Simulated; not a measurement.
# O8Ge4, r2SCAN: a self-consistent calculation at fixed positions

Program: an electronic-structure code (development build), plane waves with its own PAW datasets. The cell is disordered. It was generated, and needn't be a real material.

## Input

Lengths are in Å, energies in eV and positions fractional. Keys for the starting density, mixing and convergence are left out.

```yaml
crystal:
  lattice:
    - [4.82106, 0.386737, -0.214878]
    - [0.254262, 4.190171, 0.441834]
    - [-0.795266, -0.421586, 5.295511]
  atoms:
    - { symbol: O, position: [0.637967, 0.678554, 0.345307] }
    - { symbol: O, position: [0.082944, 0.108826, 0.339706] }
    - { symbol: O, position: [0.291252, 0.700096, 0.049364] }
    - { symbol: O, position: [0.967219, 0.769817, 0.180346] }
    - { symbol: O, position: [0.289373, 0.724427, 0.414289] }
    - { symbol: O, position: [0.927519, 0.983653, 0.883664] }
    - { symbol: O, position: [0.870531, 0.385472, 0.105619] }
    - { symbol: O, position: [0.326721, 0.057231, 0.634131] }
    - { symbol: Ge, position: [0.705352, 0.140629, 0.50246] }
    - { symbol: Ge, position: [0.069919, 0.482989, 0.715786] }
    - { symbol: Ge, position: [0.510929, 0.111776, 0.02949] }
    - { symbol: Ge, position: [0.569979, 0.608194, 0.780829] }
kpoints:
  mp_grid: { grid: [4, 4, 4], shift: [0.5, 0.5, 0.0] }
magnetization:
  spin_polarized: false
scf:
  occupations: { method: fermi_dirac, width: 0.0541 }
  lower_state_search: "off"
hamiltonian:
  pseudopotentials: { kind: paw }
  xc: r2scan
basis:
  ecutwfc: 500
```

## Result

- Free energy: -21724.3923 eV per cell, -1810.3660 eV per atom (its zero depends on the PAW datasets)
- Energy extrapolated to zero smearing: -21724.3773 eV per cell
- Valence electrons: 104
- k-points at the start of the run: 32
- Spin: not polarised

Electrons near each atom are the smooth valence density's integral over a sphere (radii in Å: O 0.95, Ge 1.40). The spheres may overlap, only waves up to 11 Å⁻¹ are summed, and the values aren't ionic charges.

| Atom | Electrons |
|---|---|
| O 1 | 5.52 |
| O 2 | 5.52 |
| O 3 | 5.60 |
| O 4 | 5.46 |
| O 5 | 5.53 |
| O 6 | 5.56 |
| O 7 | 5.57 |
| O 8 | 5.69 |
| Ge 9 | 13.15 |
| Ge 10 | 13.04 |
| Ge 11 | 13.09 |
| Ge 12 | 13.39 |

Long-wave Fourier components of the smooth valence density, as the integral over the cell of the density times exp(-iG·r), in electrons:

| h k l | d, Å | Re | Im |
|---|---|---|---|
| 0 0 1 | 5.261 | 1.16 | 7.58 |
| 1 0 0 | 4.699 | -5.39 | 5.79 |
| 0 1 0 | 4.178 | 1.62 | 1.45 |
| 1 0 -1 | 3.919 | -4.75 | 1.70 |
| 1 1 0 | 3.366 | 2.27 | 0.22 |
| 0 1 1 | 3.345 | -0.10 | -8.10 |
| 0 1 -1 | 3.204 | -2.98 | 14.5 |
| 1 0 1 | 3.199 | -0.68 | -4.08 |
| 1 1 -1 | 2.987 | -5.63 | 9.45 |
| 1 -1 0 | 2.925 | -13.7 | 3.86 |
| 1 -1 -1 | 2.745 | 6.94 | -9.88 |
| 1 1 1 | 2.705 | -2.26 | -2.74 |
| 0 0 2 | 2.630 | 1.07 | -2.29 |
| 1 0 -2 | 2.522 | -8.86 | 7.16 |

This state isn't known to be the ground state.
